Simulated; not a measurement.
# AuNaBa4O8, PBE: a self-consistent calculation at fixed positions

Program: an electronic-structure code (development build), plane waves with its own PAW datasets. The cell is strained, with displaced atoms. It was generated, and needn't be a real material.

## Input

Lengths are in Å, energies in eV and positions fractional. Keys for the starting density, mixing and convergence are left out.

```yaml
crystal:
  lattice:
    - [-0.000444, 6.00807, -0.008647]
    - [6.023253, -0.000444, -0.004182]
    - [3.016823, 3.015018, -7.784598]
  atoms:
    - { symbol: Au, position: [0.997027, 0.000537, 0.007604] }
    - { symbol: Na, position: [0.497456, 0.497866, 0.019735] }
    - { symbol: Ba, position: [0.614939, 0.051885, 0.772532] }
    - { symbol: Ba, position: [0.115768, 0.58186, 0.796562] }
    - { symbol: Ba, position: [0.377561, 0.88449, 0.234646] }
    - { symbol: Ba, position: [0.874064, 0.375471, 0.22822] }
    - { symbol: O, position: [0.360697, 0.363238, 0.282921] }
    - { symbol: O, position: [0.670464, 0.648554, 0.698123] }
    - { symbol: O, position: [0.268475, 0.259584, 0.489205] }
    - { symbol: O, position: [0.729354, 0.756055, 0.514489] }
    - { symbol: O, position: [0.264232, 0.25021, 0.994888] }
    - { symbol: O, position: [0.239332, 0.770056, 0.983049] }
    - { symbol: O, position: [0.787774, 0.77789, 0.982007] }
    - { symbol: O, position: [0.774379, 0.243779, 0.993463] }
kpoints:
  mp_grid: { grid: [3, 3, 3], shift: [0.5, 0.5, 0.5] }
magnetization:
  spin_polarized: false
scf:
  occupations: { method: fermi_dirac }
  lower_state_search: "off"
hamiltonian:
  pseudopotentials: { kind: paw }
  xc: pbe
basis:
  ecutwfc: 420
```

## Result

- Free energy: -42975.1036 eV per cell, -3069.6503 eV per atom (its zero depends on the PAW datasets)
- Energy extrapolated to zero smearing: -42975.0707 eV per cell
- Valence electrons: 116
- k-points at the start of the run: 14
- Spin: not polarised

Electrons near each atom are the smooth valence density's integral over a sphere (radii in Å: Au 1.40, Na 1.40, Ba 1.40, O 0.95). The spheres may overlap, only waves up to 11 Å⁻¹ are summed, and the values aren't ionic charges.

| Atom | Electrons |
|---|---|
| Au 1 | 18.28 |
| Na 2 | 8.76 |
| Ba 3 | 7.40 |
| Ba 4 | 7.43 |
| Ba 5 | 7.33 |
| Ba 6 | 7.35 |
| O 7 | 5.53 |
| O 8 | 5.65 |
| O 9 | 5.42 |
| O 10 | 5.58 |
| O 11 | 5.60 |
| O 12 | 5.66 |
| O 13 | 5.68 |
| O 14 | 5.66 |

Long-wave Fourier components of the smooth valence density, as its integral over the cell times exp(-iG·r), in electrons:

| h k l | d, Å | Re | Im |
|---|---|---|---|
| 0 0 1 | 7.778 | 40.0 | -0.45 |
| 0 1 1 | 5.620 | -0.51 | 0.82 |
| 0 1 0 | 5.614 | 3.66 | 0.80 |
| 1 0 1 | 5.610 | 4.27 | 0.14 |
| 1 0 0 | 5.599 | 2.37 | 0.61 |
| 1 -1 0 | 4.254 | 21.5 | 2.53 |
| 1 1 1 | 4.253 | 21.5 | -3.98 |
| 0 1 2 | 3.933 | 15.5 | -0.28 |
| 1 0 2 | 3.931 | 19.9 | 1.27 |
| 0 1 -1 | 3.927 | 19.6 | -1.64 |
| 1 0 -1 | 3.920 | 20.9 | -2.27 |
| 0 0 2 | 3.889 | 23.9 | 0.43 |
| 1 1 2 | 3.737 | 6.23 | -0.34 |
| 1 -1 1 | 3.734 | 2.87 | -1.41 |

This state isn't known to be the ground state.
